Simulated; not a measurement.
# Li2Zn2, PBE: a self-consistent calculation at fixed positions

Program: an electronic-structure code (development build), plane waves with its own PAW datasets. The cell is strained, with displaced atoms. It was generated, and needn't be a real material.

## Input

Lengths are in Å, energies in eV and positions fractional. Keys for the starting density, mixing and convergence are left out.

```yaml
crystal:
  lattice:
    - [0.081047, 3.096956, 3.030152]
    - [3.144285, 0.10728, 3.003919]
    - [3.26108, 3.187518, -0.009515]
  atoms:
    - { symbol: Li, position: [0.0132, 0.910336, 0.97584] }
    - { symbol: Li, position: [0.190154, 0.262779, 0.291784] }
    - { symbol: Zn, position: [0.501833, 0.524262, 0.538988] }
    - { symbol: Zn, position: [0.758802, 0.761737, 0.748782] }
kpoints:
  mp_grid: { grid: [5, 5, 5], shift: [0.0, 0.5, 0.0] }
magnetization:
  spin_polarized: false
scf:
  occupations: { method: fermi_dirac }
  lower_state_search: "off"
hamiltonian:
  pseudopotentials: { kind: paw }
  xc: pbe
basis:
  ecutwfc: 420
```

## Result

- Free energy: -7047.7908 eV per cell, -1761.9477 eV per atom (its zero depends on the PAW datasets)
- Energy extrapolated to zero smearing: -7047.7669 eV per cell
- Valence electrons: 30
- k-points at the start of the run: 63
- Spin: not polarised

Electrons near each atom are the smooth valence density's integral over a sphere (radii in Å: Li 1.40, Zn 1.40). The spheres may overlap, only waves up to 11 Å⁻¹ are summed, and the values aren't ionic charges.

| Atom | Electrons |
|---|---|
| Li 1 | 2.92 |
| Li 2 | 2.86 |
| Zn 3 | 11.31 |
| Zn 4 | 11.28 |

Long-wave Fourier components of the smooth valence density, as its integral over the cell times exp(-iG·r), in electrons:

| h k l | d, Å | Re | Im |
|---|---|---|---|
| 0 0 1 | 3.647 | -7.58 | 9.88 |
| 1 1 1 | 3.632 | -8.07 | -2.20 |
| 1 0 0 | 3.512 | -5.84 | 7.19 |
| 0 1 0 | 3.472 | -6.76 | 9.54 |
| 0 1 1 | 3.157 | -1.04 | -0.86 |
| 1 0 1 | 3.084 | -0.26 | -1.85 |
| 1 1 0 | 3.022 | -0.17 | 0.03 |
| 1 1 2 | 2.279 | 15.1 | -4.33 |
| 1 0 -1 | 2.196 | 16.2 | 1.70 |
| 1 2 1 | 2.170 | 14.4 | -3.57 |
| 2 1 1 | 2.165 | 15.5 | -2.53 |
| 0 1 -1 | 2.152 | 16.3 | 0.96 |
| 1 -1 0 | 2.139 | 15.9 | 0.80 |
| 0 1 2 | 1.931 | -3.51 | -0.15 |

This state isn't known to be the ground state.
